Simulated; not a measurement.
# CsMn2W2, PBE with spin-orbit coupling: a self-consistent calculation at fixed positions

Program: an electronic-structure code (development build), plane waves with its own PAW datasets. The cell is a known structure type with other elements put in, at an estimated volume. It was generated, and needn't be a real material.

## Input

Lengths are in Å, energies in eV and positions fractional. Keys for the starting density, mixing and convergence are left out.

```yaml
crystal:
  lattice:
    - [0.0, 4.00886419, 0.0]
    - [4.00886419, 0.0, 0.0]
    - [2.00443259, 2.00443259, -6.95290509]
  atoms:
    - { symbol: Cs, position: [0.0, 0.0, 0.0] }
    - { symbol: Mn, position: [0.75, 0.25, 0.5], spin: 4.5, spin_axis: [0.97377, 0.2056, 0.09744] }
    - { symbol: Mn, position: [0.25, 0.75, 0.5], spin: 4.5, spin_axis: [0.97377, 0.2056, 0.09744] }
    - { symbol: W, position: [0.3362, 0.3362, 0.3276], spin: 1, spin_axis: [0.97377, 0.2056, 0.09744] }
    - { symbol: W, position: [0.6638, 0.6638, 0.6724], spin: 1, spin_axis: [0.97377, 0.2056, 0.09744] }
kpoints:
  mp_grid: { grid: [5, 5, 3], shift: [0.0, 0.0, 0.0] }
magnetization:
  noncollinear: true
  spin_orbit: true
scf:
  occupations: { method: cold, width: 0.0711 }
hamiltonian:
  pseudopotentials: { kind: paw_fr }
  xc: pbe
basis:
  ecutwfc: 420
```

## Result

- Free energy: -34285.5433 eV per cell, -6857.1087 eV per atom (its zero depends on the PAW datasets)
- Energy extrapolated to zero smearing: -34285.5409 eV per cell
- Valence electrons: 67
- k-points at the start of the run: 38
- Spin: spinor wavefunctions
- Total spin moment of the cell: about (0.1, 0.1, 0.0) μB

Electrons near each atom are the smooth valence density's integral over a sphere (radii in Å: Cs 1.40, Mn 1.40, W 1.40). The spheres may overlap, only waves up to 11 Å⁻¹ are summed, and the values aren't ionic charges. The spin moments are the program's own, under a smooth weight round each atom that overlaps its neighbours', so an atom can show some of a neighbour's spin and they needn't add up to the total.

| Atom | Electrons | Spin moment (x, y, z), μB |
|---|---|---|
| Cs 1 | 6.70 | 0.00, 0.00, 0.00 |
| Mn 2 | 15.38 | 0.08, 0.03, 0.01 |
| Mn 3 | 15.38 | 0.08, 0.03, 0.01 |
| W 4 | 12.70 | -0.02, -0.01, 0.00 |
| W 5 | 12.70 | -0.02, -0.01, 0.00 |

Long-wave Fourier components of the smooth valence density, as its integral over the cell times exp(-iG·r), in electrons:

| h k l | d, Å | Re | Im |
|---|---|---|---|
| 0 0 1 | 6.953 | -32.3 | 0.00 |
| 0 1 1 | 3.852 | -5.02 | 0.00 |
| 1 0 1 | 3.852 | -5.02 | 0.00 |
| 0 1 0 | 3.852 | -5.02 | 0.00 |
| 1 0 0 | 3.852 | -5.02 | 0.00 |
| 0 0 2 | 3.477 | 17.1 | 0.00 |
| 0 1 2 | 3.032 | 17.8 | 0.00 |
| 1 0 2 | 3.032 | 17.8 | 0.00 |
| 0 1 -1 | 3.032 | 17.8 | 0.00 |
| 1 0 -1 | 3.032 | 17.8 | 0.00 |
| 1 -1 0 | 2.835 | -3.81 | 0.00 |
| 1 1 1 | 2.835 | -3.82 | 0.00 |
| 1 1 2 | 2.625 | 15.3 | 0.00 |
| 1 -1 1 | 2.625 | 15.3 | 0.00 |

This state isn't known to be the ground state.
